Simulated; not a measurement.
# Ir4Ce2Sn4, LDA: a self-consistent calculation at fixed positions

Program: an electronic-structure code (development build), plane waves with its own PAW datasets. The cell is disordered. It was generated, and needn't be a real material.

## Input

Lengths are in Å, energies in eV and positions fractional. Keys for the starting density, mixing and convergence are left out.

```yaml
crystal:
  lattice:
    - [5.749536, 0.361384, 0.128008]
    - [0.820748, 5.866008, 0.442979]
    - [0.97173, -0.24163, 6.343557]
  atoms:
    - { symbol: Ir, position: [0.908445, 0.502738, 0.342662] }
    - { symbol: Ir, position: [0.603707, 0.692195, 0.669163] }
    - { symbol: Ce, position: [0.561513, 0.186856, 0.521418] }
    - { symbol: Ce, position: [0.68337, 0.884563, 0.069384] }
    - { symbol: Sn, position: [0.22031, 0.761106, 0.962855] }
    - { symbol: Sn, position: [0.072985, 0.528835, 0.695065] }
    - { symbol: Ir, position: [0.245999, 0.198263, 0.947873] }
    - { symbol: Ir, position: [0.089176, 0.058519, 0.348721] }
    - { symbol: Sn, position: [0.782436, 0.365863, 0.003939] }
    - { symbol: Sn, position: [0.325834, 0.631904, 0.336971] }
kpoints:
  mp_grid: { grid: [3, 3, 3], shift: [0.5, 0.5, 0.5] }
magnetization:
  spin_polarized: false
scf:
  occupations: { method: cold, width: 0.0114 }
  lower_state_search: "off"
hamiltonian:
  pseudopotentials: { kind: paw }
  xc: lda
basis:
  ecutwfc: 420
```

## Result

- Free energy: -82964.0760 eV per cell, -8296.4076 eV per atom (its zero depends on the PAW datasets)
- Energy extrapolated to zero smearing: -82964.0760 eV per cell
- Valence electrons: 148
- k-points at the start of the run: 14
- Spin: not polarised

Electrons near each atom are the smooth valence density's integral over a sphere (radii in Å: Ir 1.40, Ce 1.40, Sn 1.40). The spheres may overlap, only waves up to 11 Å⁻¹ are summed, and the values aren't ionic charges.

| Atom | Electrons |
|---|---|
| Ir 1 | 16.12 |
| Ir 2 | 16.00 |
| Ce 3 | 9.40 |
| Ce 4 | 9.52 |
| Sn 5 | 12.66 |
| Sn 6 | 12.72 |
| Ir 7 | 16.02 |
| Ir 8 | 15.89 |
| Sn 9 | 12.57 |
| Sn 10 | 12.70 |

Long-wave Fourier components of the smooth valence density, as its integral over the cell times exp(-iG·r), in electrons:

| h k l | d, Å | Re | Im |
|---|---|---|---|
| 0 0 1 | 6.326 | 2.70 | -5.93 |
| 0 1 0 | 5.816 | -17.9 | 6.29 |
| 1 0 0 | 5.569 | 11.1 | -9.73 |
| 1 0 1 | 4.564 | -0.55 | -19.9 |
| 1 1 0 | 4.482 | -7.80 | -22.5 |
| 0 1 1 | 4.333 | 4.26 | -13.1 |
| 0 1 -1 | 4.232 | 14.3 | 0.49 |
| 1 1 1 | 3.946 | -5.37 | -18.4 |
| 1 0 -1 | 3.879 | 0.93 | 6.83 |
| 1 -1 0 | 3.680 | -9.02 | -0.36 |
| 1 1 -1 | 3.424 | 5.22 | 11.3 |
| 1 -1 1 | 3.317 | -5.15 | -2.73 |
| 0 0 2 | 3.163 | 8.86 | 17.5 |
| 1 -1 -1 | 3.061 | 0.40 | -6.72 |

This state isn't known to be the ground state.
